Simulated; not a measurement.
# P4Bi2Si2, a composed functional: a self-consistent calculation at fixed positions

Program: an electronic-structure code (development build), plane waves with its own PAW datasets. The cell is a known structure type with other elements put in, at an estimated volume. It was generated, and needn't be a real material.

## Input

Lengths are in Å, energies in eV and positions fractional. Keys for the starting density, mixing and convergence are left out.

```yaml
crystal:
  lattice:
    - [0.0, 6.119503, 0.0]
    - [6.119503, 0.0, 0.0]
    - [3.059751, 3.059751, -5.399089]
  atoms:
    - { symbol: P, position: [0.375, 0.395, 0.75] }
    - { symbol: P, position: [0.605, 0.125, 0.25] }
    - { symbol: P, position: [0.875, 0.855, 0.75] }
    - { symbol: P, position: [0.145, 0.625, 0.25] }
    - { symbol: Bi, position: [0.5, 0.5, 0.0] }
    - { symbol: Bi, position: [0.25, 0.75, 0.5] }
    - { symbol: Si, position: [0.0, 0.0, 0.0] }
    - { symbol: Si, position: [0.75, 0.25, 0.5] }
kpoints:
  mp_grid: { grid: [2, 2, 2], shift: [0, 0, 0] }
magnetization:
  spin_polarized: false
scf:
  occupations: { method: fermi_dirac, width: 0.0452 }
hamiltonian:
  pseudopotentials: { kind: paw }
  xc:
    exchange: hjs_pbesol
    correlation: pbesol
    exx: { coeff: 0.26, omega: 0.175 }
basis:
  ecutwfc: 420
```

## Result

The hybrid ran on the mesh above. Its free energy and density were then corrected to a 4×4×4 mesh, by adding the change that a PBEsol run showed between the two meshes.

- Free energy: -28800.8760 eV per cell, -3600.1095 eV per atom (its zero depends on the PAW datasets)
- Valence electrons: 58
- k-points at the start of the run: 4
- Spin: not polarised

Electrons near each atom are the smooth valence density's integral over a sphere (radii in Å: P 1.39, Bi 1.40, Si 1.40). The spheres may overlap, only waves up to 11 Å⁻¹ are summed, and the values aren't ionic charges.

| Atom | Electrons |
|---|---|
| P 1 | 4.55 |
| P 2 | 4.55 |
| P 3 | 4.55 |
| P 4 | 4.55 |
| Bi 5 | 13.10 |
| Bi 6 | 13.10 |
| Si 7 | 2.86 |
| Si 8 | 2.86 |

Long-wave Fourier components of the smooth valence density, as its integral over the cell times exp(-iG·r), in electrons:

| h k l | d, Å | Re | Im |
|---|---|---|---|
| 0 1 0 | 5.324 | -9.86 | 9.86 |
| 0 1 1 | 5.324 | -9.86 | -9.86 |
| 1 0 0 | 5.324 | -9.86 | -9.86 |
| 1 0 1 | 5.324 | -9.86 | 9.86 |
| 1 1 0 | 3.377 | 20.2 | 8.84 |
| 1 -1 1 | 3.377 | 20.2 | 8.84 |
| 1 -1 -1 | 3.377 | 20.2 | -8.84 |
| 1 1 2 | 3.377 | 20.2 | -8.84 |
| 0 1 2 | 3.103 | -6.73 | 6.73 |
| 0 1 -1 | 3.103 | -6.73 | -6.73 |
| 1 0 2 | 3.103 | -6.73 | -6.73 |
| 1 0 -1 | 3.103 | -6.73 | 6.73 |
| 0 2 1 | 3.060 | 11.0 | 0.00 |
| 2 0 1 | 3.060 | 11.0 | 0.00 |

This state isn't known to be the ground state.
